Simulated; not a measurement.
# O6MoBa2Sm, PBE: a self-consistent calculation at fixed positions

Program: an electronic-structure code (development build), plane waves with its own PAW datasets. The cell is disordered. It was generated, and needn't be a real material.

## Input

Lengths are in Å, energies in eV and positions fractional. Keys for the starting density, mixing and convergence are left out.

```yaml
crystal:
  lattice:
    - [5.673549, -0.013965, -1.098454]
    - [-1.476941, 5.490509, 0.600069]
    - [0.239774, -0.53829, 5.440085]
  atoms:
    - { symbol: O, position: [0.224417, 0.852489, 0.535198] }
    - { symbol: O, position: [0.105199, 0.543433, 0.660303] }
    - { symbol: O, position: [0.136595, 0.427272, 0.380452] }
    - { symbol: O, position: [0.384743, 0.434731, 0.843612] }
    - { symbol: O, position: [0.830399, 0.710994, 0.702053] }
    - { symbol: O, position: [0.593295, 0.843793, 0.571021] }
    - { symbol: Mo, position: [0.818154, 0.643475, 0.115156] }
    - { symbol: Ba, position: [0.964761, 0.182718, 0.953298] }
    - { symbol: Ba, position: [0.530728, 0.274825, 0.465732] }
    - { symbol: Sm, position: [0.37657, 0.845791, 0.99186] }
kpoints:
  mp_grid: { grid: [4, 4, 4], shift: [0.0, 0.0, 0.5] }
magnetization:
  spin_polarized: false
scf:
  occupations: { method: fermi_dirac }
  lower_state_search: "off"
hamiltonian:
  pseudopotentials: { kind: paw }
  xc: pbe
basis:
  ecutwfc: 420
```

## Result

- Free energy: -28487.6066 eV per cell, -2848.7607 eV per atom (its zero depends on the PAW datasets)
- Energy extrapolated to zero smearing: -28487.1261 eV per cell
- Valence electrons: 86
- k-points at the start of the run: 32
- Spin: not polarised

Electrons near each atom are the smooth valence density's integral over a sphere (radii in Å: O 0.95, Mo 1.40, Ba 1.40, Sm 1.40). The spheres may overlap, only waves up to 11 Å⁻¹ are summed, and the values aren't ionic charges.

| Atom | Electrons |
|---|---|
| O 1 | 5.39 |
| O 2 | 5.37 |
| O 3 | 5.44 |
| O 4 | 5.47 |
| O 5 | 5.40 |
| O 6 | 5.39 |
| Mo 7 | 12.31 |
| Ba 8 | 7.49 |
| Ba 9 | 7.45 |
| Sm 10 | 13.69 |

Long-wave Fourier components of the smooth valence density, as its integral over the cell times exp(-iG·r), in electrons:

| h k l | d, Å | Re | Im |
|---|---|---|---|
| 0 1 0 | 5.490 | -8.38 | 17.6 |
| 1 0 0 | 5.490 | -1.73 | -4.50 |
| 0 0 1 | 5.408 | 5.26 | 7.98 |
| 1 -1 0 | 4.572 | -6.53 | -0.51 |
| 1 0 -1 | 4.184 | -3.56 | 4.88 |
| 0 1 -1 | 3.940 | 5.85 | 4.78 |
| 0 1 1 | 3.771 | -1.33 | 6.28 |
| 1 -1 -1 | 3.658 | 7.76 | 0.48 |
| 1 0 1 | 3.590 | 4.45 | 0.79 |
| 1 1 0 | 3.433 | -12.5 | -4.00 |
| 1 -1 1 | 3.346 | -2.50 | 1.35 |
| 1 1 -1 | 3.073 | 7.47 | -16.3 |
| 1 -2 0 | 2.786 | -14.6 | 7.31 |
| 2 -1 0 | 2.786 | 10.7 | 13.9 |

This state isn't known to be the ground state.
